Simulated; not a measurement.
# Cu4CdYb, PBE +U with spin-orbit coupling: a self-consistent calculation at fixed positions

Program: an electronic-structure code (development build), plane waves with its own PAW datasets. The cell is strained, with displaced atoms. It was generated, and needn't be a real material.

## Input

Lengths are in Å, energies in eV and positions fractional. Keys for the starting density, mixing and convergence are left out.

```yaml
crystal:
  lattice:
    - [0.015303, 3.624735, 3.607638]
    - [3.624267, -0.002651, 3.625593]
    - [3.594474, 3.612896, 0.027141]
  atoms:
    - { symbol: Cu, position: [0.364337, 0.369975, 0.371506], spin: 1, spin_axis: [0.70529, 0.7089, 0.00533] }
    - { symbol: Cu, position: [0.875315, 0.379258, 0.361946], spin: 1, spin_axis: [0.70529, 0.7089, 0.00533] }
    - { symbol: Cu, position: [0.376716, 0.359701, 0.90348], spin: 1, spin_axis: [0.70529, 0.7089, 0.00533] }
    - { symbol: Cu, position: [0.365005, 0.893185, 0.379003], spin: 1, spin_axis: [0.70529, 0.7089, 0.00533] }
    - { symbol: Cd, position: [0.012186, 0.001095, 0.991817] }
    - { symbol: Yb, position: [0.73761, 0.758237, 0.75164], spin: 1, spin_axis: [0.70529, 0.7089, 0.00533] }
kpoints:
  mp_grid: { grid: [4, 4, 4], shift: [0.5, 0.5, 0.0] }
magnetization:
  noncollinear: true
  spin_orbit: true
scf:
  occupations: { method: fermi_dirac }
hamiltonian:
  pseudopotentials: { kind: paw_fr }
  xc: pbe
  hubbard:
    sites:
      - { species: Cu, l: d, u_eff: 6.14 }
      - { species: Yb, l: f, u_eff: 2.86 }
    projectors: all-electron-ortho-atomic
basis:
  ecutwfc: 420
```

## Result

- Free energy: -48568.9309 eV per cell, -8094.8218 eV per atom (its zero depends on the PAW datasets)
- Energy extrapolated to zero smearing: -48568.8819 eV per cell
- Valence electrons: 120
- k-points at the start of the run: 64
- Spin: spinor wavefunctions, with every site's spin moment under 0.01 μB

Electrons near each atom are the smooth valence density's integral over a sphere (radii in Å: Cu 1.40, Cd 1.40, Yb 1.40). The spheres may overlap, only waves up to 11 Å⁻¹ are summed, and the values aren't ionic charges.

| Atom | Electrons |
|---|---|
| Cu 1 | 18.68 |
| Cu 2 | 18.68 |
| Cu 3 | 18.68 |
| Cu 4 | 18.68 |
| Cd 5 | 18.82 |
| Yb 6 | 22.14 |

Eigenvalues of the Hubbard occupation matrices (spin and orbital together):

- Cu 1 3d: 0.98 0.98 0.98 0.98 0.99 0.99 0.99 0.99 0.99 0.99
- Cu 2 3d: 0.98 0.98 0.98 0.98 0.99 0.99 0.99 0.99 0.99 0.99
- Cu 3 3d: 0.98 0.98 0.98 0.98 0.99 0.99 0.99 0.99 0.99 0.99
- Cu 4 3d: 0.98 0.98 0.98 0.98 0.99 0.99 0.99 0.99 0.99 0.99
- Yb 6 4f: 0.97 0.97 0.97 0.97 0.98 0.98 0.98 0.98 1.00 1.00 1.00 1.00 1.00 1.00

Long-wave Fourier components of the smooth valence density, as the integral over the cell of the density times exp(-iG·r), in electrons:

| h k l | d, Å | Re | Im |
|---|---|---|---|
| 0 1 0 | 4.186 | -3.73 | -6.64 |
| 1 1 1 | 4.182 | -4.15 | 6.22 |
| 1 0 0 | 4.158 | -7.33 | -6.64 |
| 0 0 1 | 4.140 | -4.20 | -6.31 |
| 1 0 1 | 3.620 | -6.78 | -1.35 |
| 1 1 0 | 3.603 | -7.29 | -1.84 |
| 0 1 1 | 3.602 | -8.29 | 1.96 |
| 1 2 1 | 2.563 | 27.2 | -0.09 |
| 1 -1 0 | 2.558 | 26.7 | -2.58 |
| 2 1 1 | 2.557 | 26.8 | -4.70 |
| 0 1 -1 | 2.550 | 27.1 | -5.09 |
| 1 1 2 | 2.548 | 27.0 | 2.47 |
| 1 0 -1 | 2.531 | 26.5 | 0.45 |
| 1 -1 1 | 2.184 | 26.0 | 28.8 |

This state isn't known to be the ground state.
